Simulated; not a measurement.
# Ga4ZrV2, PBE: a self-consistent calculation at fixed positions

Program: an electronic-structure code (development build), plane waves with its own PAW datasets. The cell is a known structure type with other elements put in, then strained and with its atoms displaced. It was generated, and needn't be a real material.

## Input

Lengths are in Å, energies in eV and positions fractional. Keys for the starting density, mixing and convergence are left out.

```yaml
crystal:
  lattice:
    - [-0.026385, 0.050174, 5.158176]
    - [3.258858, -3.164841, 2.530956]
    - [3.296163, 3.175761, -2.564132]
  atoms:
    - { symbol: Ga, position: [0.26818, 0.007071, 0.621605] }
    - { symbol: Ga, position: [0.2733, 0.405435, 0.000662] }
    - { symbol: Ga, position: [0.710798, 0.019372, 0.369571] }
    - { symbol: Ga, position: [0.699759, 0.591545, 0.981125] }
    - { symbol: Zr, position: [0.986601, 0.000377, 0.982169] }
    - { symbol: V, position: [0.706628, 0.490927, 0.468114] }
    - { symbol: V, position: [0.275956, 0.477412, 0.5115] }
kpoints:
  mp_grid: { grid: [5, 4, 4], shift: [0.5, 0.5, 0.5] }
magnetization:
  spin_polarized: false
scf:
  occupations: { method: fermi_dirac }
  lower_state_search: "off"
hamiltonian:
  pseudopotentials: { kind: paw }
  xc: pbe
basis:
  ecutwfc: 420
```

## Result

- Free energy: -25142.7119 eV per cell, -3591.8160 eV per atom (its zero depends on the PAW datasets)
- Energy extrapolated to zero smearing: -25142.6594 eV per cell
- Valence electrons: 90
- k-points at the start of the run: 40
- Spin: not polarised

Electrons near each atom are the smooth valence density's integral over a sphere (radii in Å: Ga 1.40, Zr 1.40, V 1.40). The spheres may overlap, only waves up to 11 Å⁻¹ are summed, and the values aren't ionic charges.

| Atom | Electrons |
|---|---|
| Ga 1 | 12.43 |
| Ga 2 | 12.50 |
| Ga 3 | 12.47 |
| Ga 4 | 12.43 |
| Zr 5 | 10.06 |
| V 6 | 12.41 |
| V 7 | 12.38 |

Long-wave Fourier components of the smooth valence density, as its integral over the cell times exp(-iG·r), in electrons:

| h k l | d, Å | Re | Im |
|---|---|---|---|
| 0 0 1 | 4.584 | -5.99 | 0.44 |
| 0 1 0 | 4.567 | -8.92 | -4.13 |
| 1 0 -1 | 4.073 | -5.94 | -0.80 |
| 1 0 0 | 4.052 | -4.97 | -0.22 |
| 1 1 0 | 4.033 | 1.24 | 0.56 |
| 1 1 -1 | 3.975 | -13.9 | -0.05 |
| 0 1 1 | 3.277 | -6.46 | 3.31 |
| 0 1 -1 | 3.195 | -4.14 | 2.03 |
| 2 1 -1 | 2.579 | 22.0 | 0.51 |
| 1 -1 -1 | 2.555 | 5.30 | -0.80 |
| 1 0 -2 | 2.541 | 19.9 | -0.47 |
| 1 1 1 | 2.541 | 8.75 | -0.66 |
| 1 -1 0 | 2.530 | 16.8 | 0.59 |
| 1 0 1 | 2.526 | 18.4 | 2.11 |

This state isn't known to be the ground state.
